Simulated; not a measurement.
# ZnO, a composed functional: a self-consistent calculation at fixed positions

Program: an electronic-structure code (development build), plane waves with its own PAW datasets. The cell matches entry 1534836 of the Crystallography Open Database, at 0.990 times its volume per atom.

## Input

Lengths are in Å, energies in eV and positions fractional. Keys for the starting density, mixing and convergence are left out.

```yaml
crystal:
  lattice:
    - [0.0, 2.133018, 2.133018]
    - [2.133018, 0.0, 2.133018]
    - [2.133018, 2.133018, 0.0]
  atoms:
    - { symbol: Zn, position: [0.0, 0.0, 0.0] }
    - { symbol: O, position: [0.5, 0.5, 0.5] }
kpoints:
  mp_grid: { grid: [7, 7, 7], shift: [0.0, 0.0, 0.0] }
magnetization:
  spin_polarized: false
scf:
  occupations: { method: fermi_dirac }
  lower_state_search: "off"
hamiltonian:
  pseudopotentials: { kind: paw }
  xc: { exchange: r2scan, correlation: pbe }
basis:
  ecutwfc: 500
```

## Result

- Free energy: -3894.2815 eV per cell, -1947.1407 eV per atom (its zero depends on the PAW datasets)
- Energy extrapolated to zero smearing: -3894.2815 eV per cell
- Valence electrons: 18
- k-points at the start of the run: 20
- Spin: not polarised

Electrons near each atom are the smooth valence density's integral over a sphere (radii in Å: Zn 1.40, O 0.95). The spheres may overlap, only waves up to 11 Å⁻¹ are summed, and the values aren't ionic charges.

| Atom | Electrons |
|---|---|
| Zn 1 | 11.42 |
| O 2 | 5.75 |

Long-wave Fourier components of the smooth valence density, as its integral over the cell times exp(-iG·r), in electrons:

| h k l | d, Å | Re | Im |
|---|---|---|---|
| 0 0 1 | 2.463 | 3.65 | 0.00 |
| 0 1 0 | 2.463 | 3.65 | 0.00 |
| 1 0 0 | 2.463 | 3.65 | 0.00 |
| 1 1 1 | 2.463 | 3.65 | 0.00 |
| 0 1 1 | 2.133 | 10.1 | 0.00 |
| 1 0 1 | 2.133 | 10.1 | 0.00 |
| 1 1 0 | 2.133 | 10.1 | 0.00 |
| 0 1 -1 | 1.508 | 6.79 | 0.00 |
| 1 0 -1 | 1.508 | 6.79 | 0.00 |
| 1 1 2 | 1.508 | 6.79 | 0.00 |
| 1 2 1 | 1.508 | 6.79 | 0.00 |
| 1 -1 0 | 1.508 | 6.79 | 0.00 |
| 2 1 1 | 1.508 | 6.79 | 0.00 |
| 0 1 2 | 1.286 | 2.96 | 0.00 |

This state isn't known to be the ground state.
